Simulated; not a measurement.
# Ti4C6Ga6, r2SCAN: a self-consistent calculation at fixed positions

Program: an electronic-structure code (development build), plane waves with its own PAW datasets. The cell is a known structure type with other elements put in, then strained and with its atoms displaced. It was generated, and needn't be a real material.

## Input

Lengths are in Å, energies in eV and positions fractional. Keys for the starting density, mixing and convergence are left out.

```yaml
crystal:
  lattice:
    - [7.278116, 0.049599, 0.000887]
    - [-3.596104, 6.373768, 0.050163]
    - [0.000617, 0.040642, 5.094567]
  atoms:
    - { symbol: Ti, position: [0.358808, 0.707406, 0.009965] }
    - { symbol: Ti, position: [0.664256, 0.331148, 0.502104] }
    - { symbol: Ti, position: [0.662018, 0.330341, 0.989626] }
    - { symbol: Ti, position: [0.325997, 0.651541, 0.515098] }
    - { symbol: C, position: [0.265878, 0.002763, 0.244337] }
    - { symbol: C, position: [0.26331, 0.239668, 0.740557] }
    - { symbol: C, position: [0.978107, 0.265348, 0.241999] }
    - { symbol: C, position: [0.765763, 0.980288, 0.725083] }
    - { symbol: C, position: [0.73111, 0.719281, 0.262174] }
    - { symbol: C, position: [0.98978, 0.750145, 0.75798] }
    - { symbol: Ga, position: [0.624831, 0.025159, 0.263734] }
    - { symbol: Ga, position: [0.611702, 0.612453, 0.749017] }
    - { symbol: Ga, position: [0.987694, 0.609353, 0.233542] }
    - { symbol: Ga, position: [0.394852, 0.021643, 0.742292] }
    - { symbol: Ga, position: [0.421741, 0.398398, 0.224674] }
    - { symbol: Ga, position: [0.984306, 0.375885, 0.721737] }
kpoints:
  mp_grid: { grid: [3, 3, 4], shift: [0.5, 0.0, 0.5] }
magnetization:
  spin_polarized: false
scf:
  occupations: { method: fermi_dirac }
  lower_state_search: "off"
hamiltonian:
  pseudopotentials: { kind: paw }
  xc: r2scan
basis:
  ecutwfc: 500
```

## Result

- Free energy: -34240.9781 eV per cell, -2140.0611 eV per atom (its zero depends on the PAW datasets)
- Energy extrapolated to zero smearing: -34240.8256 eV per cell
- Valence electrons: 150
- k-points at the start of the run: 18
- Spin: not polarised

Electrons near each atom are the smooth valence density's integral over a sphere (radii in Å: Ti 1.40, C 1.06, Ga 1.40). The spheres may overlap, only waves up to 11 Å⁻¹ are summed, and the values aren't ionic charges.

| Atom | Electrons |
|---|---|
| Ti 1 | 11.04 |
| Ti 2 | 11.35 |
| Ti 3 | 11.35 |
| Ti 4 | 11.00 |
| C 5 | 3.10 |
| C 6 | 3.14 |
| C 7 | 3.16 |
| C 8 | 3.09 |
| C 9 | 3.19 |
| C 10 | 3.09 |
| Ga 11 | 12.21 |
| Ga 12 | 12.24 |
| Ga 13 | 12.11 |
| Ga 14 | 12.25 |
| Ga 15 | 12.23 |
| Ga 16 | 12.10 |

Long-wave Fourier components of the smooth valence density, as its integral over the cell times exp(-iG·r), in electrons:

| h k l | d, Å | Re | Im |
|---|---|---|---|
| 0 1 0 | 6.397 | -25.4 | -3.05 |
| 1 0 0 | 6.363 | -29.5 | 6.42 |
| 1 -1 0 | 6.290 | -26.2 | -5.26 |
| 0 0 1 | 5.094 | -1.11 | 1.08 |
| 0 1 1 | 4.016 | 0.99 | 3.74 |
| 1 0 1 | 3.992 | -0.61 | -0.55 |
| 1 -1 -1 | 3.974 | 2.82 | -5.53 |
| 1 0 -1 | 3.961 | -4.34 | -1.24 |
| 0 1 -1 | 3.955 | -0.33 | 1.03 |
| 1 -1 1 | 3.944 | 0.67 | -1.33 |
| 1 1 0 | 3.702 | 4.16 | -2.13 |
| 1 -2 0 | 3.658 | 1.36 | -2.64 |
| 2 -1 0 | 3.639 | -2.08 | 2.31 |
| 0 2 0 | 3.199 | 2.30 | -3.81 |

This state isn't known to be the ground state.
